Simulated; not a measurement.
# Gd2CuO4, r2SCAN: a self-consistent calculation at fixed positions

Program: an electronic-structure code (development build), plane waves with its own PAW datasets. The cell is strained, with displaced atoms. It was generated, and needn't be a real material.

## Input

Lengths are in Å, energies in eV and positions fractional. Keys for the starting density, mixing and convergence are left out.

```yaml
crystal:
  lattice:
    - [-0.02755, 3.977799, 0.049187]
    - [3.859835, -0.02755, 0.008114]
    - [1.903835, 1.900522, -5.914684]
  atoms:
    - { symbol: Gd, position: [0.301271, 0.372048, 0.247225] }
    - { symbol: Gd, position: [0.647105, 0.629097, 0.750303] }
    - { symbol: Cu, position: [0.973065, 0.030578, 0.006103] }
    - { symbol: O, position: [0.771622, 0.218477, 0.486983] }
    - { symbol: O, position: [0.24854, 0.710075, 0.48763] }
    - { symbol: O, position: [0.51482, 0.960694, 0.023251] }
    - { symbol: O, position: [0.995777, 0.566133, 0.9644] }
kpoints:
  mp_grid: { grid: [5, 5, 3], shift: [0.5, 0.0, 0.5] }
magnetization:
  spin_polarized: true
scf:
  occupations: { method: fermi_dirac, width: 0.0937 }
hamiltonian:
  pseudopotentials: { kind: paw }
  xc: r2scan
basis:
  ecutwfc: 500
```

## Result

- Free energy: -27604.6889 eV per cell, -3943.5270 eV per atom (its zero depends on the PAW datasets)
- Energy extrapolated to zero smearing: -27604.6596 eV per cell
- Valence electrons: 79
- k-points at the start of the run: 38
- Spin: collinear
- Total spin moment of the cell: about -13.5 μB

Electrons near each atom are the smooth valence density's integral over a sphere (radii in Å: Gd 1.40, Cu 1.40, O 0.95). The spheres may overlap, only waves up to 11 Å⁻¹ are summed, and the values aren't ionic charges. The spin moments are the program's own, from other spheres that don't overlap.

| Atom | Electrons | Spin moment, μB |
|---|---|---|
| Gd 1 | 15.84 | -6.81 |
| Gd 2 | 15.72 | -6.82 |
| Cu 3 | 19.31 | 0.03 |
| O 4 | 5.64 | 0.20 |
| O 5 | 5.61 | 0.24 |
| O 6 | 5.79 | 0.02 |
| O 7 | 5.80 | 0.02 |

Long-wave Fourier components of the smooth valence density, as its integral over the cell times exp(-iG·r), in electrons:

| h k l | d, Å | Re | Im |
|---|---|---|---|
| 0 0 1 | 5.942 | 17.4 | -1.18 |
| 1 0 0 | 3.800 | 4.98 | 1.32 |
| 1 0 1 | 3.743 | -6.61 | 0.85 |
| 0 1 0 | 3.676 | -1.37 | 0.27 |
| 0 1 1 | 3.666 | -2.11 | -2.14 |
| 0 0 2 | 2.971 | 11.1 | 0.66 |
| 1 0 -1 | 2.842 | 30.4 | 4.59 |
| 1 -1 0 | 2.789 | 15.4 | 10.2 |
| 1 0 2 | 2.772 | 22.8 | 6.48 |
| 0 1 -1 | 2.771 | 28.4 | 1.94 |
| 0 1 2 | 2.758 | 26.3 | -3.97 |
| 1 1 1 | 2.750 | 15.1 | 0.78 |
| 1 -1 -1 | 2.539 | 7.28 | 1.52 |
| 1 1 0 | 2.515 | 8.03 | 0.96 |

This state isn't known to be the ground state.
